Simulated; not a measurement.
# Mg3N3BBr, r2SCAN: a self-consistent calculation at fixed positions

Program: an electronic-structure code (development build), plane waves with its own PAW datasets. The cell is a crystal's, with a point defect. It was generated, and needn't be a real material.

## Input

Lengths are in Å, energies in eV and positions fractional. Keys for the starting density, mixing and convergence are left out.

```yaml
crystal:
  lattice:
    - [3.463918, 0.001284, 0.010964]
    - [0.001301, 3.514524, 0.013312]
    - [0.027295, 0.032713, 8.625651]
  atoms:
    - { symbol: Mg, position: [0.999048, 0.002631, 0.99621] }
    - { symbol: Mg, position: [0.492912, 0.492226, 0.262782] }
    - { symbol: Mg, position: [0.505175, 0.501836, 0.731975] }
    - { symbol: "N", position: [0.500843, 0.51161, 0.993854] }
    - { symbol: "N", position: [0.999175, 0.993195, 0.327096] }
    - { symbol: "N", position: [0.986999, 0.999493, 0.675117] }
    - { symbol: B, position: [0.994984, 0.000841, 0.49666] }
    - { symbol: Br, position: [0.899575, 0.529605, 0.501705] }
kpoints:
  mp_grid: { grid: [5, 5, 2], shift: [0.0, 0.5, 0.5] }
magnetization:
  spin_polarized: false
scf:
  occupations: { method: fermi_dirac }
  lower_state_search: "off"
hamiltonian:
  pseudopotentials: { kind: paw }
  xc: r2scan
basis:
  ecutwfc: 500
```

## Result

- Free energy: -9878.6196 eV per cell, -1234.8274 eV per atom (its zero depends on the PAW datasets)
- Energy extrapolated to zero smearing: -9878.5768 eV per cell
- Valence electrons: 55
- k-points at the start of the run: 25
- Spin: not polarised

Electrons near each atom are the smooth valence density's integral over a sphere (radii in Å: Mg 1.40, N 1.02, B 1.15, Br 1.40). The spheres may overlap, only waves up to 11 Å⁻¹ are summed, and the values aren't ionic charges.

| Atom | Electrons |
|---|---|
| Mg 1 | 8.73 |
| Mg 2 | 8.90 |
| Mg 3 | 9.00 |
| N 4 | 4.65 |
| N 5 | 4.99 |
| N 6 | 4.92 |
| B 7 | 4.54 |
| Br 8 | 7.18 |

Long-wave Fourier components of the smooth valence density, as its integral over the cell times exp(-iG·r), in electrons:

| h k l | d, Å | Re | Im |
|---|---|---|---|
| 0 0 1 | 8.625 | -0.81 | 0.44 |
| 0 0 2 | 4.313 | -1.95 | 0.26 |
| 0 1 0 | 3.514 | -5.71 | 0.71 |
| 1 0 0 | 3.464 | 0.75 | 2.50 |
| 0 1 1 | 3.263 | 2.93 | -0.51 |
| 0 1 -1 | 3.246 | 3.58 | -0.50 |
| 1 0 1 | 3.221 | -3.37 | -2.03 |
| 1 0 -1 | 3.207 | -1.64 | -2.09 |
| 0 0 3 | 2.875 | 17.2 | 0.95 |
| 0 1 2 | 2.735 | 11.9 | 1.44 |
| 0 1 -2 | 2.714 | 12.0 | 0.07 |
| 1 0 2 | 2.709 | 16.4 | 2.01 |
| 1 0 -2 | 2.692 | 15.7 | 0.79 |
| 1 1 0 | 2.468 | 27.0 | -0.40 |

This state isn't known to be the ground state.
